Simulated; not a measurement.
# Se4Tb2Rb2, PBE: a self-consistent calculation at fixed positions

Program: an electronic-structure code (development build), plane waves with its own PAW datasets. The cell is strained, with displaced atoms. It was generated, and needn't be a real material.

## Input

Lengths are in Å, energies in eV and positions fractional. Keys for the starting density, mixing and convergence are left out.

```yaml
crystal:
  lattice:
    - [6.330078, 3.646482, 0.012015]
    - [-2.137851, 3.694676, 0.012605]
    - [0.013362, -2.428234, 7.738529]
  atoms:
    - { symbol: Se, position: [0.083327, 0.237075, 0.711843] }
    - { symbol: Se, position: [0.671673, 0.945942, 0.697411] }
    - { symbol: Se, position: [0.354481, 0.236774, 0.318883] }
    - { symbol: Se, position: [0.889334, 0.62942, 0.312325] }
    - { symbol: Tb, position: [0.249954, 0.821894, 0.506455] }
    - { symbol: Tb, position: [0.745981, 0.214599, 0.486673] }
    - { symbol: Rb, position: [0.997743, 0.031341, 0.038339] }
    - { symbol: Rb, position: [0.453169, 0.445244, 0.973933] }
kpoints:
  mp_grid: { grid: [3, 5, 3], shift: [0.5, 0.5, 0.0] }
magnetization:
  spin_polarized: false
scf:
  occupations: { method: fermi_dirac }
  lower_state_search: "off"
hamiltonian:
  pseudopotentials: { kind: paw }
  xc: pbe
basis:
  ecutwfc: 420
```

## Result

- Free energy: -48299.1808 eV per cell, -6037.3976 eV per atom (its zero depends on the PAW datasets)
- Energy extrapolated to zero smearing: -48298.3652 eV per cell
- Valence electrons: 120
- k-points at the start of the run: 23
- Spin: not polarised

Electrons near each atom are the smooth valence density's integral over a sphere (radii in Å: Se 1.40, Tb 1.40, Rb 1.40). The spheres may overlap, only waves up to 11 Å⁻¹ are summed, and the values aren't ionic charges.

| Atom | Electrons |
|---|---|
| Se 1 | 15.16 |
| Se 2 | 15.18 |
| Se 3 | 15.15 |
| Se 4 | 15.15 |
| Tb 5 | 16.92 |
| Tb 6 | 17.00 |
| Rb 7 | 7.53 |
| Rb 8 | 7.48 |

Long-wave Fourier components of the smooth valence density, as its integral over the cell times exp(-iG·r), in electrons:

| h k l | d, Å | Re | Im |
|---|---|---|---|
| 0 0 1 | 7.747 | -39.9 | -0.06 |
| 1 0 0 | 7.220 | 8.20 | 1.35 |
| 1 0 -1 | 5.735 | 3.84 | -3.69 |
| 1 0 1 | 4.922 | -4.98 | -2.00 |
| 0 1 0 | 4.122 | 15.0 | -16.3 |
| 0 1 -1 | 4.109 | -14.3 | -16.1 |
| 0 0 2 | 3.873 | -1.26 | 5.36 |
| 1 0 -2 | 3.652 | -9.96 | 0.60 |
| 1 -1 0 | 3.645 | -1.13 | -0.74 |
| 1 1 -1 | 3.633 | -12.5 | -4.52 |
| 2 0 0 | 3.610 | -18.5 | 5.33 |
| 1 1 0 | 3.517 | -3.01 | 4.78 |
| 1 -1 1 | 3.512 | -9.06 | 3.42 |
| 2 0 -1 | 3.481 | -4.81 | -0.51 |

This state isn't known to be the ground state.
